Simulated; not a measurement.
# Zr2S2Ge2, r2SCAN: a self-consistent calculation at fixed positions

Program: an electronic-structure code (development build), plane waves with its own PAW datasets. The cell matches entry 1527643 of the Crystallography Open Database, at 1.035 times its volume per atom.

## Input

Lengths are in Å, energies in eV and positions fractional. Keys for the starting density, mixing and convergence are left out.

```yaml
crystal:
  lattice:
    - [3.667288, 0.0, 0.0]
    - [0.0, 3.667288, 0.0]
    - [0.0, 0.0, 8.11031]
  atoms:
    - { symbol: Zr, position: [0.0, 0.5, 0.276] }
    - { symbol: Zr, position: [0.5, 0.0, 0.724] }
    - { symbol: S, position: [0.0, 0.5, 0.622] }
    - { symbol: S, position: [0.5, 0.0, 0.378] }
    - { symbol: Ge, position: [0.0, 0.0, 0.0] }
    - { symbol: Ge, position: [0.5, 0.5, 0.0] }
kpoints:
  mp_grid: { grid: [5, 5, 3], shift: [0.5, 0.5, 0.0] }
magnetization:
  spin_polarized: false
scf:
  occupations: { method: fermi_dirac }
  lower_state_search: "off"
hamiltonian:
  pseudopotentials: { kind: paw }
  xc: r2scan
basis:
  ecutwfc: 500
```

## Result

- Free energy: -18815.3150 eV per cell, -3135.8858 eV per atom (its zero depends on the PAW datasets)
- Energy extrapolated to zero smearing: -18815.2787 eV per cell
- Valence electrons: 64
- k-points at the start of the run: 12
- Spin: not polarised

Electrons near each atom are the smooth valence density's integral over a sphere (radii in Å: Zr 1.40, S 1.32, Ge 1.40). The spheres may overlap, only waves up to 11 Å⁻¹ are summed, and the values aren't ionic charges.

| Atom | Electrons |
|---|---|
| Zr 1 | 9.89 |
| Zr 2 | 9.89 |
| S 3 | 5.47 |
| S 4 | 5.47 |
| Ge 5 | 13.26 |
| Ge 6 | 13.26 |

Long-wave Fourier components of the smooth valence density, as its integral over the cell times exp(-iG·r), in electrons:

| h k l | d, Å | Re | Im |
|---|---|---|---|
| 0 0 1 | 8.110 | 15.2 | 0.00 |
| 0 0 2 | 4.055 | 7.89 | 0.00 |
| 0 1 1 | 3.342 | 0.00 | 8.67 |
| 0 1 -1 | 3.342 | 0.00 | -8.67 |
| 1 0 1 | 3.342 | 0.00 | -8.67 |
| 1 0 -1 | 3.342 | 0.00 | 8.67 |
| 0 1 2 | 2.720 | 0.00 | 1.16 |
| 0 1 -2 | 2.720 | 0.00 | -1.16 |
| 1 0 2 | 2.720 | 0.00 | -1.16 |
| 1 0 -2 | 2.720 | 0.00 | 1.16 |
| 0 0 3 | 2.703 | 25.6 | 0.00 |
| 1 1 0 | 2.593 | 4.07 | 0.00 |
| 1 -1 0 | 2.593 | 4.07 | 0.00 |
| 1 1 1 | 2.470 | 21.2 | 0.00 |

This state isn't known to be the ground state.
